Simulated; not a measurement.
# I6Cs2Pt, a composed functional: a self-consistent calculation at fixed positions

Program: an electronic-structure code (development build), plane waves with its own PAW datasets. The cell is strained, with displaced atoms. It was generated, and needn't be a real material.

## Input

Lengths are in Å, energies in eV and positions fractional. Keys for the starting density, mixing and convergence are left out.

```yaml
crystal:
  lattice:
    - [-0.073886, 5.625229, 5.289511]
    - [5.448274, -0.095316, 5.310941]
    - [5.477571, 5.675955, -0.124613]
  atoms:
    - { symbol: I, position: [0.758607, 0.225399, 0.261699] }
    - { symbol: I, position: [0.252572, 0.719102, 0.266496] }
    - { symbol: I, position: [0.25619, 0.785442, 0.710044] }
    - { symbol: I, position: [0.77845, 0.191551, 0.729823] }
    - { symbol: I, position: [0.218602, 0.228126, 0.767145] }
    - { symbol: I, position: [0.743236, 0.78796, 0.253089] }
    - { symbol: Cs, position: [0.249237, 0.207597, 0.2673] }
    - { symbol: Cs, position: [0.734807, 0.770484, 0.757326] }
    - { symbol: Pt, position: [0.957988, 0.023378, 0.035933] }
kpoints:
  mp_grid: { grid: [3, 3, 3], shift: [0.5, 0.0, 0.0] }
magnetization:
  spin_polarized: false
scf:
  occupations: { method: fermi_dirac }
  lower_state_search: "off"
hamiltonian:
  pseudopotentials: { kind: paw }
  xc: { exchange: { rpbe: 0.29, rpw86: 0.71 }, correlation: lyp }
basis:
  ecutwfc: 420
```

## Result

- Free energy: -69280.7237 eV per cell, -7697.8582 eV per atom (its zero depends on the PAW datasets)
- Energy extrapolated to zero smearing: -69280.6533 eV per cell
- Valence electrons: 138
- k-points at the start of the run: 14
- Spin: not polarised

Electrons near each atom are the smooth valence density's integral over a sphere (radii in Å: I 1.40, Cs 1.40, Pt 1.40). The spheres may overlap, only waves up to 11 Å⁻¹ are summed, and the values aren't ionic charges.

| Atom | Electrons |
|---|---|
| I 1 | 15.29 |
| I 2 | 15.07 |
| I 3 | 15.09 |
| I 4 | 15.11 |
| I 5 | 15.18 |
| I 6 | 15.26 |
| Cs 7 | 6.70 |
| Cs 8 | 6.70 |
| Pt 9 | 17.25 |

Long-wave Fourier components of the smooth valence density, as the integral over the cell of the density times exp(-iG·r), in electrons:

| h k l | d, Å | Re | Im |
|---|---|---|---|
| 0 0 1 | 6.449 | 8.14 | -4.00 |
| 0 1 0 | 6.398 | 31.9 | -1.81 |
| 1 0 0 | 6.370 | 19.6 | 4.02 |
| 1 1 1 | 6.254 | 17.6 | -2.37 |
| 1 0 1 | 5.697 | 31.1 | 6.22 |
| 0 1 1 | 5.499 | 28.2 | -2.20 |
| 1 1 0 | 5.360 | 31.3 | 1.35 |
| 1 -1 0 | 3.973 | -1.76 | 18.6 |
| 0 1 -1 | 3.957 | -2.93 | -7.35 |
| 1 1 2 | 3.940 | -2.16 | -13.4 |
| 1 0 -1 | 3.876 | -3.66 | 3.57 |
| 2 1 1 | 3.853 | -1.41 | -3.37 |
| 1 2 1 | 3.802 | -4.07 | 10.0 |
| 1 -1 1 | 3.432 | 20.0 | 3.87 |

This state isn't known to be the ground state.
